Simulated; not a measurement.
# O2, PBEsol: a self-consistent calculation at fixed positions

Program: an electronic-structure code (development build), plane waves with its own PAW datasets. The system is an isolated atom, molecule or cluster in a periodic box.

## Input

Lengths are in Å, energies in eV and positions fractional. Keys for the starting density, mixing and convergence are left out.

```yaml
crystal:
  lattice:
    - [11.691751, 0.0, 0.0]
    - [0.0, 8.563032, 0.0]
    - [0.0, 0.0, 10.561612]
  atoms:
    - { symbol: O, position: [0.370448, 0.434914, 0.113768] }
    - { symbol: O, position: [0.505665, 0.447802, 0.066652] }
kpoints:
  mp_grid: { grid: [1, 1, 1], shift: [0.0, 0.0, 0.0] }
magnetization:
  spin_polarized: false
scf:
  occupations: { method: fermi_dirac, width: 0.0511 }
  lower_state_search: "off"
hamiltonian:
  pseudopotentials: { kind: paw }
  xc: pbesol
basis:
  ecutwfc: 420
```

## Result

- Free energy: -1112.5466 eV per cell, -556.2733 eV per atom (its zero depends on the PAW datasets)
- Energy extrapolated to zero smearing: -1112.4757 eV per cell
- Valence electrons: 12
- k-points at the start of the run: 1
- Spin: not polarised

Electrons near each atom are the smooth valence density's integral over a sphere (radii in Å: O 0.95). The spheres may overlap, only waves up to 11 Å⁻¹ are summed, and the values aren't ionic charges.

| Atom | Electrons |
|---|---|
| O 1 | 5.12 |
| O 2 | 5.12 |

Long-wave Fourier components of the smooth valence density, as its integral over the cell times exp(-iG·r), in electrons:

| h k l | d, Å | Re | Im |
|---|---|---|---|
| 1 0 0 | 11.692 | -9.87 | -4.05 |
| 0 0 1 | 10.562 | 9.70 | -6.17 |
| 0 1 0 | 8.563 | -10.6 | -4.11 |
| 1 0 1 | 7.837 | -10.7 | 1.93 |
| 1 0 -1 | 7.837 | -5.51 | -7.80 |
| 1 1 0 | 6.908 | 7.25 | 6.86 |
| 1 -1 0 | 6.908 | 10.3 | 0.21 |
| 0 1 1 | 6.652 | -10.8 | 2.17 |
| 0 1 -1 | 6.652 | -6.46 | -8.75 |
| 2 0 0 | 5.846 | 5.13 | 5.06 |
| 1 1 1 | 5.781 | 10.1 | 1.95 |
| 1 1 -1 | 5.781 | 2.16 | 8.60 |
| 1 -1 1 | 5.781 | 8.97 | -5.45 |
| 1 -1 -1 | 5.781 | 7.77 | 5.17 |

This state isn't known to be the ground state.
